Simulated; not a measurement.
# K4Se8As4S, r2SCAN: a self-consistent calculation at fixed positions

Program: an electronic-structure code (development build), plane waves with its own PAW datasets. The cell is a crystal's, with a point defect. It was generated, and needn't be a real material.

## Input

Lengths are in Å, energies in eV and positions fractional. Keys for the starting density, mixing and convergence are left out.

```yaml
crystal:
  lattice:
    - [6.664826, -0.054688, -0.254766]
    - [-2.437906, 12.22218, 0.020298]
    - [-2.228132, -1.561777, 6.170981]
  atoms:
    - { symbol: K, position: [0.88121, 0.000812, 0.46928] }
    - { symbol: Se, position: [0.693726, 0.209654, 0.237586] }
    - { symbol: Se, position: [0.257232, 0.241747, 0.710724] }
    - { symbol: Se, position: [0.667179, 0.701332, 0.262455] }
    - { symbol: K, position: [0.231069, 0.255401, 0.229498] }
    - { symbol: As, position: [0.334831, 0.671904, 0.163751] }
    - { symbol: As, position: [0.328984, 0.936018, 0.012628] }
    - { symbol: Se, position: [0.975428, 0.999015, 0.970697] }
    - { symbol: Se, position: [0.195186, 0.746113, 0.819077] }
    - { symbol: Se, position: [0.442537, 0.497338, 0.565099] }
    - { symbol: Se, position: [0.366629, 0.979974, 0.681663] }
    - { symbol: K, position: [0.849896, 0.503058, 0.445187] }
    - { symbol: As, position: [0.587935, 0.174143, 0.854787] }
    - { symbol: Se, position: [0.139171, 0.505246, 0.942315] }
    - { symbol: As, position: [0.444913, 0.442203, 0.868878] }
    - { symbol: K, position: [0.649988, 0.75334, 0.742727] }
    - { symbol: S, position: [0.155999, 0.791233, 0.460433] }
kpoints:
  mp_grid: { grid: [3, 2, 3], shift: [0.0, 0.5, 0.5] }
magnetization:
  spin_polarized: false
scf:
  occupations: { method: gaussian, width: 0.0179 }
  lower_state_search: "off"
hamiltonian:
  pseudopotentials: { kind: paw }
  xc: r2scan
basis:
  ecutwfc: 500
```

## Result

- Free energy: -70366.1520 eV per cell, -4139.1854 eV per atom (its zero depends on the PAW datasets)
- Energy extrapolated to zero smearing: -70366.1520 eV per cell
- Valence electrons: 230
- k-points at the start of the run: 9
- Spin: not polarised

Electrons near each atom are the smooth valence density's integral over a sphere (radii in Å: K 1.40, Se 1.40, As 1.40, S 1.32). The spheres may overlap, only waves up to 11 Å⁻¹ are summed, and the values aren't ionic charges.

| Atom | Electrons |
|---|---|
| K 1 | 7.84 |
| Se 2 | 15.02 |
| Se 3 | 15.08 |
| Se 4 | 15.44 |
| K 5 | 7.86 |
| As 6 | 14.70 |
| As 7 | 13.95 |
| Se 8 | 14.95 |
| Se 9 | 15.13 |
| Se 10 | 15.16 |
| Se 11 | 15.15 |
| K 12 | 7.83 |
| As 13 | 14.05 |
| Se 14 | 15.23 |
| As 15 | 14.07 |
| K 16 | 7.88 |
| S 17 | 5.22 |

Long-wave Fourier components of the smooth valence density, as its integral over the cell times exp(-iG·r), in electrons:

| h k l | d, Å | Re | Im |
|---|---|---|---|
| 0 1 0 | 11.790 | 0.56 | 8.10 |
| 0 1 -1 | 6.072 | 2.73 | -5.02 |
| 0 0 1 | 6.072 | 29.7 | 27.4 |
| 1 -1 0 | 6.057 | 3.88 | 1.01 |
| 1 0 0 | 5.957 | -35.2 | -41.2 |
| 0 2 0 | 5.895 | 3.78 | -14.8 |
| 1 0 -1 | 5.534 | -37.7 | -12.4 |
| 1 -1 -1 | 5.069 | -40.7 | 3.00 |
| 1 -2 0 | 4.955 | -8.97 | -17.2 |
| 1 1 -1 | 4.953 | 31.2 | 24.1 |
| 0 2 -1 | 4.908 | 23.6 | -27.2 |
| 0 1 1 | 4.908 | 18.9 | 8.98 |
| 1 1 0 | 4.795 | 25.5 | 13.0 |
| 1 -2 -1 | 4.097 | 34.7 | 5.16 |

This state isn't known to be the ground state.
